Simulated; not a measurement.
# ScRh2Si2, r2SCAN: a self-consistent calculation at fixed positions

Program: an electronic-structure code (development build), plane waves with its own PAW datasets. The cell is a known structure type with other elements put in, then strained and with its atoms displaced. It was generated, and needn't be a real material.

## Input

Lengths are in Å, energies in eV and positions fractional. Keys for the starting density, mixing and convergence are left out.

```yaml
crystal:
  lattice:
    - [-0.014593, 3.849162, 0.004591]
    - [3.888582, -0.014593, 0.081731]
    - [1.836099, 1.911617, -4.691263]
  atoms:
    - { symbol: Sc, position: [0.976763, 0.994193, 0.002919] }
    - { symbol: Rh, position: [0.744933, 0.229016, 0.49614] }
    - { symbol: Rh, position: [0.255669, 0.778461, 0.487406] }
    - { symbol: Si, position: [0.388834, 0.372562, 0.241384] }
    - { symbol: Si, position: [0.639514, 0.604253, 0.780759] }
kpoints:
  mp_grid: { grid: [5, 5, 4], shift: [0.0, 0.0, 0.5] }
magnetization:
  spin_polarized: false
scf:
  occupations: { method: cold, width: 0.0274 }
  lower_state_search: "off"
hamiltonian:
  pseudopotentials: { kind: paw }
  xc: r2scan
basis:
  ecutwfc: 500
```

## Result

- Free energy: -16253.9004 eV per cell, -3250.7801 eV per atom (its zero depends on the PAW datasets)
- Energy extrapolated to zero smearing: -16253.9004 eV per cell
- Valence electrons: 53
- k-points at the start of the run: 50
- Spin: not polarised

Electrons near each atom are the smooth valence density's integral over a sphere (radii in Å: Sc 1.40, Rh 1.40, Si 1.40). The spheres may overlap, only waves up to 11 Å⁻¹ are summed, and the values aren't ionic charges.

| Atom | Electrons |
|---|---|
| Sc 1 | 9.54 |
| Rh 2 | 16.90 |
| Rh 3 | 16.91 |
| Si 4 | 4.59 |
| Si 5 | 4.21 |

Long-wave Fourier components of the smooth valence density, as its integral over the cell times exp(-iG·r), in electrons:

| h k l | d, Å | Re | Im |
|---|---|---|---|
| 0 0 1 | 4.731 | -18.8 | -1.66 |
| 0 1 0 | 3.649 | 8.58 | -0.01 |
| 1 0 0 | 3.569 | 3.95 | 1.28 |
| 1 0 1 | 3.562 | 4.68 | 1.37 |
| 0 1 1 | 3.542 | 1.58 | 0.04 |
| 1 -1 0 | 2.745 | -12.3 | -0.09 |
| 1 1 1 | 2.724 | -12.2 | 0.28 |
| 0 1 -1 | 2.501 | 2.66 | 0.63 |
| 1 0 -1 | 2.443 | 6.73 | 0.78 |
| 1 0 2 | 2.437 | 5.92 | 0.50 |
| 1 -1 1 | 2.404 | 22.1 | 1.68 |
| 0 1 2 | 2.400 | 7.22 | 0.12 |
| 1 1 0 | 2.394 | 21.7 | 0.50 |
| 0 0 2 | 2.366 | 20.8 | 1.68 |

This state isn't known to be the ground state.
